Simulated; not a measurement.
# CrCaF6, r2SCAN with spin-orbit coupling: a self-consistent calculation at fixed positions

Program: an electronic-structure code (development build), plane waves with its own PAW datasets. The cell is strained, with displaced atoms. It was generated, and needn't be a real material.

## Input

Lengths are in Å, energies in eV and positions fractional. Keys for the starting density, mixing and convergence are left out.

```yaml
crystal:
  lattice:
    - [2.736059, 4.538251, 0.040752]
    - [-2.538502, 4.424192, 0.013803]
    - [-0.042026, -2.959633, 4.601926]
  atoms:
    - { symbol: Cr, position: [0.000987, 0.012402, 0.998873], spin: 3, spin_axis: [-0.58166, 0.79858, -0.1547] }
    - { symbol: Ca, position: [0.494819, 0.483225, 0.496935] }
    - { symbol: F, position: [0.233096, 0.636323, 0.778615] }
    - { symbol: F, position: [0.926714, 0.223049, 0.786141] }
    - { symbol: F, position: [0.637136, 0.921417, 0.787505] }
    - { symbol: F, position: [0.788123, 0.352537, 0.218967] }
    - { symbol: F, position: [0.078203, 0.777182, 0.231104] }
    - { symbol: F, position: [0.362609, 0.080954, 0.224822] }
kpoints:
  mp_grid: { grid: [4, 4, 4], shift: [0.0, 0.5, 0.0] }
magnetization:
  noncollinear: true
  spin_orbit: true
scf:
  occupations: { method: fermi_dirac }
hamiltonian:
  pseudopotentials: { kind: paw_fr }
  xc: r2scan
basis:
  ecutwfc: 500
```

## Result

- Free energy: -10069.9318 eV per cell, -1258.7415 eV per atom (its zero depends on the PAW datasets)
- Energy extrapolated to zero smearing: -10069.9220 eV per cell
- Valence electrons: 66
- k-points at the start of the run: 64
- Spin: spinor wavefunctions
- Total spin moment of the cell: about (-1.2, 1.6, -0.3) μB

Electrons near each atom are the smooth valence density's integral over a sphere (radii in Å: Cr 1.40, Ca 1.40, F 0.96). The spheres may overlap, only waves up to 11 Å⁻¹ are summed, and the values aren't ionic charges. The spin moments are the program's own, under a smooth weight round each atom that overlaps its neighbours', so an atom can show some of a neighbour's spin and they needn't add up to the total.

| Atom | Electrons | Spin moment (x, y, z), μB |
|---|---|---|
| Cr 1 | 15.10 | -1.04, 1.42, -0.28 |
| Ca 2 | 8.59 | 0.00, 0.00, 0.00 |
| F 3 | 6.75 | -0.06, 0.08, -0.01 |
| F 4 | 6.78 | -0.10, 0.14, -0.03 |
| F 5 | 6.74 | -0.09, 0.13, -0.03 |
| F 6 | 6.76 | -0.09, 0.12, -0.02 |
| F 7 | 6.73 | -0.04, 0.06, -0.01 |
| F 8 | 6.78 | -0.11, 0.15, -0.03 |

Long-wave Fourier components of the smooth valence density, as its integral over the cell times exp(-iG·r), in electrons:

| h k l | d, Å | Re | Im |
|---|---|---|---|
| 0 0 1 | 4.620 | 10.9 | -0.27 |
| 1 0 0 | 4.412 | 8.89 | -0.68 |
| 1 1 -1 | 4.246 | 8.05 | -2.46 |
| 0 1 0 | 4.241 | 9.05 | -1.85 |
| 1 0 -1 | 3.825 | 20.4 | 1.44 |
| 1 1 0 | 3.781 | 20.5 | -0.18 |
| 0 1 -1 | 3.753 | 21.0 | -0.44 |
| 1 0 1 | 2.794 | 12.1 | 0.22 |
| 0 1 1 | 2.732 | 11.8 | -0.80 |
| 1 1 -2 | 2.725 | 11.9 | -0.27 |
| 2 1 -1 | 2.647 | -1.78 | -0.01 |
| 1 -1 0 | 2.635 | -0.65 | 1.16 |
| 1 2 -1 | 2.550 | -0.25 | -0.69 |
| 1 1 1 | 2.369 | 0.72 | -1.50 |

This state isn't known to be the ground state.
